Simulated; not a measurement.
# Hf2MgH6, a composed functional: a self-consistent calculation at fixed positions

Program: an electronic-structure code (development build), plane waves with its own PAW datasets. The cell is a known structure type with other elements put in, then strained and with its atoms displaced. It was generated, and needn't be a real material.

## Input

Lengths are in Å, energies in eV and positions fractional. Keys for the starting density, mixing and convergence are left out.

```yaml
crystal:
  lattice:
    - [5.127568, 0.014794, 0.000735]
    - [-2.550972, 4.478232, -0.004454]
    - [0.000548, -0.003514, 3.772937]
  atoms:
    - { symbol: Hf, position: [0.329708, 0.649111, 0.295858] }
    - { symbol: Hf, position: [0.649212, 0.321657, 0.692259] }
    - { symbol: Mg, position: [0.005015, 0.998654, 0.021274] }
    - { symbol: H, position: [0.844566, 0.213452, 0.223391] }
    - { symbol: H, position: [0.81837, 0.650311, 0.256326] }
    - { symbol: H, position: [0.3523, 0.181779, 0.25459] }
    - { symbol: H, position: [0.176301, 0.827733, 0.737976] }
    - { symbol: H, position: [0.646642, 0.84033, 0.773264] }
    - { symbol: H, position: [0.172573, 0.321664, 0.757744] }
kpoints:
  mp_grid: { grid: [4, 4, 5], shift: [0.0, 0.0, 0.0] }
magnetization:
  spin_polarized: false
scf:
  occupations: { method: fermi_dirac, width: 0.1149 }
  lower_state_search: "off"
hamiltonian:
  pseudopotentials: { kind: paw }
  xc: { exchange: slater, correlation: lda }
basis:
  ecutwfc: 420
```

## Result

- Free energy: -32948.2994 eV per cell, -3660.9222 eV per atom (its zero depends on the PAW datasets)
- Energy extrapolated to zero smearing: -32948.2263 eV per cell
- Valence electrons: 68
- k-points at the start of the run: 42
- Spin: not polarised

Electrons near each atom are the smooth valence density's integral over a sphere (radii in Å: Hf 1.40, Mg 1.40, H 0.66). The spheres may overlap, only waves up to 11 Å⁻¹ are summed, and the values aren't ionic charges.

| Atom | Electrons |
|---|---|
| Hf 1 | 23.84 |
| Hf 2 | 23.85 |
| Mg 3 | 9.52 |
| H 4 | 0.63 |
| H 5 | 0.63 |
| H 6 | 0.64 |
| H 7 | 0.61 |
| H 8 | 0.61 |
| H 9 | 0.63 |

Long-wave Fourier components of the smooth valence density, as its integral over the cell times exp(-iG·r), in electrons:

| h k l | d, Å | Re | Im |
|---|---|---|---|
| 0 1 0 | 4.486 | -13.0 | -2.17 |
| 1 0 0 | 4.463 | -13.9 | -1.82 |
| 1 -1 0 | 4.441 | -10.0 | 0.08 |
| 0 0 1 | 3.773 | -4.85 | -1.52 |
| 0 1 -1 | 2.890 | -13.6 | -0.64 |
| 0 1 1 | 2.885 | 38.5 | 3.63 |
| 1 0 -1 | 2.882 | 38.5 | 1.86 |
| 1 0 1 | 2.880 | -12.9 | -3.19 |
| 1 -1 1 | 2.877 | 39.0 | -0.48 |
| 1 -1 -1 | 2.874 | -15.5 | 2.40 |
| 1 1 0 | 2.590 | 36.1 | 4.46 |
| 1 -2 0 | 2.577 | 36.1 | -3.81 |
| 2 -1 0 | 2.564 | 36.0 | 0.66 |
| 0 2 0 | 2.243 | -8.14 | -2.06 |

This state isn't known to be the ground state.
